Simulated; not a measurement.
# Fe2Er2, PBE +U: a self-consistent calculation at fixed positions

Program: an electronic-structure code (development build), plane waves with its own PAW datasets. The cell is a known structure type with other elements put in, at an estimated volume. It was generated, and needn't be a real material.

## Input

Lengths are in Å, energies in eV and positions fractional. Keys for the starting density, mixing and convergence are left out.

```yaml
crystal:
  lattice:
    - [1.68334773, 2.91564031, 0.0]
    - [-1.68334773, 2.91564031, 0.0]
    - [0.0, 0.0, 6.57015744]
  atoms:
    - { symbol: Fe, position: [0.0, 0.0, 0.0], spin: 4.0 }
    - { symbol: Fe, position: [0.0, 0.0, 0.5], spin: 4.0 }
    - { symbol: Er, position: [0.33333, 0.33334, 0.25], spin: 3.0 }
    - { symbol: Er, position: [0.66666, 0.66667, 0.75], spin: 3.0 }
kpoints:
  mp_grid: { grid: [6, 6, 3], shift: [0.0, 0.0, 0.0] }
magnetization:
  spin_polarized: true
scf:
  occupations: { method: fermi_dirac }
hamiltonian:
  pseudopotentials: { kind: paw }
  xc: pbe
  hubbard:
    projectors: all-electron-ortho-atomic
    sites:
      - { species: Er, l: f, u_eff: 3.87 }
      - { species: Fe, l: d, u_eff: 4.89 }
basis:
  ecutwfc: 420
```

## Result

- Free energy: -33124.8320 eV per cell, -8281.2080 eV per atom (its zero depends on the PAW datasets)
- Energy extrapolated to zero smearing: -33124.7940 eV per cell
- Valence electrons: 76
- k-points at the start of the run: 56 (the crystal's symmetry wasn't imposed)
- Spin: collinear
- Total spin moment of the cell: about -3.1 μB

Electrons near each atom are the smooth valence density's integral over a sphere (radii in Å: Fe 1.40, Er 1.40). The spheres may overlap, only waves up to 11 Å⁻¹ are summed, and the values aren't ionic charges. The spin moments are the program's own, from other spheres that don't overlap.

| Atom | Electrons | Spin moment, μB |
|---|---|---|
| Fe 1 | 16.02 | 2.22 |
| Fe 2 | 16.02 | 2.22 |
| Er 3 | 20.44 | -3.24 |
| Er 4 | 20.44 | -3.24 |

Long-wave Fourier components of the smooth valence density, as its integral over the cell times exp(-iG·r), in electrons:

| h k l | d, Å | Re | Im |
|---|---|---|---|
| 0 0 2 | 3.285 | -6.40 | 0.00 |
| 0 1 0 | 2.916 | 8.53 | 0.00 |
| 1 0 0 | 2.916 | 8.53 | 0.00 |
| 1 1 0 | 2.916 | 8.53 | 0.00 |
| 0 1 1 | 2.665 | -22.9 | 0.00 |
| 0 1 -1 | 2.665 | 22.9 | 0.00 |
| 1 0 1 | 2.665 | -22.9 | 0.00 |
| 1 0 -1 | 2.665 | 22.9 | 0.00 |
| 1 1 1 | 2.665 | 22.9 | 0.00 |
| 1 1 -1 | 2.665 | -22.9 | 0.00 |
| 0 1 2 | 2.181 | 29.3 | 0.00 |
| 0 1 -2 | 2.181 | 29.3 | 0.00 |
| 1 0 2 | 2.181 | 29.3 | 0.00 |
| 1 0 -2 | 2.181 | 29.3 | 0.00 |

This state isn't known to be the ground state. An open f shell has many self-consistent states, and a run often ends in a higher one.
